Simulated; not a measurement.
# Mn2CoSi2, RPBE: a self-consistent calculation at fixed positions

Program: an electronic-structure code (development build), plane waves with its own PAW datasets. The cell is a known structure type with other elements put in, at an estimated volume. It was generated, and needn't be a real material.

## Input

Lengths are in Å, energies in eV and positions fractional. Keys for the starting density, mixing and convergence are left out.

```yaml
crystal:
  lattice:
    - [3.22332313, 0.0, 0.0]
    - [1.61166107, -6.06729749, 0.0]
    - [0.0, 0.0, -3.15117132]
  atoms:
    - { symbol: Mn, position: [0.14596, 0.70808, 0.0], spin: 4.5, spin_axis: [0.0, 0.0, -1.0] }
    - { symbol: Mn, position: [0.85404, 0.29192, 0.0], spin: -4.5, spin_axis: [0.0, 0.0, -1.0] }
    - { symbol: Co, position: [0.5, 0.0, 0.5], spin: 3, spin_axis: [0.0, 0.0, -1.0] }
    - { symbol: Si, position: [0.7068, 0.5864, 0.5] }
    - { symbol: Si, position: [0.2932, 0.4136, 0.5] }
kpoints:
  mp_grid: { grid: [6, 3, 6], shift: [0.0, 0.5, 0.5] }
magnetization:
  noncollinear: true
  spin_orbit: false
scf:
  occupations: { method: methfessel_paxton, width: 0.1246 }
hamiltonian:
  pseudopotentials: { kind: paw }
  xc: rpbe
basis:
  ecutwfc: 420
```

## Result

- Free energy: -14212.2849 eV per cell, -2842.4570 eV per atom (its zero depends on the PAW datasets)
- Energy extrapolated to zero smearing: -14212.2858 eV per cell
- Valence electrons: 55
- k-points at the start of the run: 30
- Spin: spinor wavefunctions
- Total spin moment of the cell: about (0.0, 0.0, -5.9) μB

Electrons near each atom are the smooth valence density's integral over a sphere (radii in Å: Mn 1.40, Co 1.39, Si 1.40). The spheres may overlap, only waves up to 11 Å⁻¹ are summed, and the values aren't ionic charges. The spin moments are the program's own, under a smooth weight round each atom that overlaps its neighbours', so an atom can show some of a neighbour's spin and they needn't add up to the total.

| Atom | Electrons | Spin moment (x, y, z), μB |
|---|---|---|
| Mn 1 | 14.95 | 0.00, 0.00, -2.07 |
| Mn 2 | 14.95 | 0.00, 0.00, -2.07 |
| Co 3 | 16.33 | 0.00, 0.00, -1.66 |
| Si 4 | 4.99 | 0.00, 0.00, -0.01 |
| Si 5 | 4.99 | 0.00, 0.00, -0.01 |

Long-wave Fourier components of the smooth valence density, as its integral over the cell times exp(-iG·r), in electrons:

| h k l | d, Å | Re | Im |
|---|---|---|---|
| 0 1 0 | 6.067 | 3.50 | 0.00 |
| 0 0 1 | 3.151 | 6.00 | 0.00 |
| 1 0 0 | 3.115 | -0.49 | 0.00 |
| 1 1 0 | 3.115 | -0.49 | 0.00 |
| 0 2 0 | 3.034 | -4.28 | 0.00 |
| 0 1 1 | 2.796 | -15.7 | 0.00 |
| 0 1 -1 | 2.796 | -15.7 | 0.00 |
| 1 2 0 | 2.521 | -27.7 | 0.00 |
| 1 -1 0 | 2.521 | -27.7 | 0.00 |
| 1 0 1 | 2.215 | 20.5 | 0.00 |
| 1 0 -1 | 2.215 | 20.5 | 0.00 |
| 1 1 1 | 2.215 | 20.5 | 0.00 |
| 1 1 -1 | 2.215 | 20.5 | 0.00 |
| 0 2 1 | 2.186 | -24.6 | 0.00 |

This state isn't known to be the ground state.
